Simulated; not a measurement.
# Te6Si2La6, LDA: a self-consistent calculation at fixed positions

Program: an electronic-structure code (development build), plane waves with its own PAW datasets. The cell is a slab in vacuum. It was generated, and needn't be a real material.

## Input

Lengths are in Å, energies in eV and positions fractional. Keys for the starting density, mixing and convergence are left out.

```yaml
crystal:
  lattice:
    - [8.708415, 0.0, 0.0]
    - [0.474568, -13.36393, 0.0]
    - [0.0, 0.0, 18.86894321]
  atoms:
    - { symbol: Te, position: [0.164339, 0.551645, 0.42485119] }
    - { symbol: Te, position: [0.048198, 0.056879, 0.53748586] }
    - { symbol: Si, position: [0.30935, 0.556711, 0.53672078] }
    - { symbol: Si, position: [0.882351, 0.051953, 0.41958455] }
    - { symbol: La, position: [0.096669, 0.789125, 0.47633145] }
    - { symbol: La, position: [0.106396, 0.304469, 0.47638568] }
    - { symbol: La, position: [0.793151, 0.554487, 0.49186026] }
    - { symbol: La, position: [0.401637, 0.039893, 0.45284083] }
    - { symbol: La, position: [0.696678, 0.212539, 0.58871533] }
    - { symbol: La, position: [0.730745, 0.899344, 0.59531728] }
    - { symbol: Te, position: [0.460195, 0.413431, 0.54267625] }
    - { symbol: Te, position: [0.737142, 0.904468, 0.40468273] }
    - { symbol: Te, position: [0.720896, 0.190012, 0.41752907] }
    - { symbol: Te, position: [0.468078, 0.696677, 0.54290417] }
kpoints:
  mp_grid: { grid: [2, 2, 1], shift: [0.0, 0.5, 0.0] }
magnetization:
  spin_polarized: false
scf:
  occupations: { method: fermi_dirac }
hamiltonian:
  pseudopotentials: { kind: paw }
  xc: lda
basis:
  ecutwfc: 420
efield:
  axis: 3
  dipole_correction: true
```

## Result

- Free energy: -78631.6129 eV per cell, -5616.5438 eV per atom (its zero depends on the PAW datasets)
- Energy extrapolated to zero smearing: -78631.1294 eV per cell
- Valence electrons: 170
- k-points at the start of the run: 2
- Spin: not polarised

Electrons near each atom are the smooth valence density's integral over a sphere (radii in Å: Te 1.40, Si 1.40, La 1.40). The spheres may overlap, only waves up to 11 Å⁻¹ are summed, and the values aren't ionic charges.

| Atom | Electrons |
|---|---|
| Te 1 | 14.21 |
| Te 2 | 14.10 |
| Si 3 | 3.63 |
| Si 4 | 3.50 |
| La 5 | 8.11 |
| La 6 | 8.10 |
| La 7 | 8.09 |
| La 8 | 8.10 |
| La 9 | 8.13 |
| La 10 | 8.10 |
| Te 11 | 14.27 |
| Te 12 | 14.19 |
| Te 13 | 14.28 |
| Te 14 | 14.22 |

Long-wave Fourier components of the smooth valence density, as its integral over the cell times exp(-iG·r), in electrons:

| h k l | d, Å | Re | Im |
|---|---|---|---|
| 0 0 1 | 18.869 | -153 | -8.00 |
| 0 1 0 | 13.364 | 10.0 | -2.13 |
| 0 1 1 | 10.906 | -6.24 | -2.08 |
| 0 1 -1 | 10.906 | -6.13 | 5.46 |
| 0 0 2 | 9.434 | 110 | 12.4 |
| 1 0 0 | 8.703 | -4.02 | 15.2 |
| 1 0 1 | 7.903 | 5.32 | -19.1 |
| 1 0 -1 | 7.903 | 1.10 | -0.05 |
| 0 1 2 | 7.707 | -2.48 | 5.91 |
| 0 1 -2 | 7.707 | -3.48 | -6.93 |
| 1 1 0 | 7.414 | 21.4 | 28.0 |
| 1 -1 0 | 7.177 | 3.86 | 33.1 |
| 1 1 1 | 6.901 | -8.25 | -11.5 |
| 1 1 -1 | 6.901 | -32.4 | -31.3 |

This state isn't known to be the ground state.
